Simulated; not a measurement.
# Cu4Pb2O4, a composed functional: a self-consistent calculation at fixed positions

Program: an electronic-structure code (development build), plane waves with its own PAW datasets. The cell matches entry 1535315 of the Crystallography Open Database, at 0.962 times its volume per atom.

## Input

Lengths are in Å, energies in eV and positions fractional. Keys for the starting density, mixing and convergence are left out.

```yaml
crystal:
  lattice:
    - [4.05901992, 4.09204497, 0.0]
    - [4.05901992, -4.09204497, 0.0]
    - [4.02115713, 0.0, -4.36975154]
  atoms:
    - { symbol: Cu, position: [0.0, 0.0, 0.0] }
    - { symbol: Cu, position: [0.0, 0.0, 0.5] }
    - { symbol: Pb, position: [0.3725, 0.6275, 0.75] }
    - { symbol: Pb, position: [0.6275, 0.3725, 0.25] }
    - { symbol: O, position: [0.3541, 0.9875, 0.7899] }
    - { symbol: O, position: [0.0125, 0.6459, 0.7101] }
    - { symbol: O, position: [0.6459, 0.0125, 0.2101] }
    - { symbol: O, position: [0.9875, 0.3541, 0.2899] }
    - { symbol: Cu, position: [0.5, 0.0, 0.0] }
    - { symbol: Cu, position: [0.0, 0.5, 0.5] }
kpoints:
  mp_grid: { grid: [4, 4, 4], shift: [0.5, 0.5, 0.5] }
magnetization:
  spin_polarized: false
scf:
  occupations: { method: cold, width: 0.0364 }
  lower_state_search: "off"
hamiltonian:
  pseudopotentials: { kind: paw }
  xc: { exchange: { pbe: 0.33, slater: 0.67 }, correlation: pbe }
basis:
  ecutwfc: 420
```

## Result

- Free energy: -51717.0034 eV per cell, -5171.7003 eV per atom (its zero depends on the PAW datasets)
- Energy extrapolated to zero smearing: -51717.0034 eV per cell
- Valence electrons: 128
- k-points at the start of the run: 20
- Spin: not polarised

Electrons near each atom are the smooth valence density's integral over a sphere (radii in Å: Cu 1.40, Pb 1.40, O 0.95). The spheres may overlap, only waves up to 11 Å⁻¹ are summed, and the values aren't ionic charges.

| Atom | Electrons |
|---|---|
| Cu 1 | 18.98 |
| Cu 2 | 18.98 |
| Pb 3 | 11.99 |
| Pb 4 | 11.99 |
| O 5 | 5.68 |
| O 6 | 5.68 |
| O 7 | 5.68 |
| O 8 | 5.68 |
| Cu 9 | 19.03 |
| Cu 10 | 19.03 |

Long-wave Fourier components of the smooth valence density, as the integral over the cell of the density times exp(-iG·r), in electrons:

| h k l | d, Å | Re | Im |
|---|---|---|---|
| 0 1 0 | 4.825 | 23.2 | 0.00 |
| 1 0 0 | 4.825 | 23.2 | 0.00 |
| 0 1 1 | 4.798 | 13.9 | 0.00 |
| 1 0 1 | 4.798 | -13.9 | 0.00 |
| 1 -1 0 | 4.092 | -14.2 | 0.00 |
| 1 -1 1 | 2.987 | -2.18 | 0.00 |
| 1 -1 -1 | 2.987 | 2.18 | 0.00 |
| 1 1 0 | 2.987 | 5.30 | 0.00 |
| 1 1 2 | 2.961 | 0.53 | 0.00 |
| 0 2 1 | 2.882 | 23.7 | 0.00 |
| 2 0 1 | 2.882 | -23.7 | 0.00 |
| 0 1 -1 | 2.606 | 45.9 | 0.00 |
| 1 0 -1 | 2.606 | -45.9 | 0.00 |
| 0 1 2 | 2.594 | 35.8 | 0.00 |

This state isn't known to be the ground state.
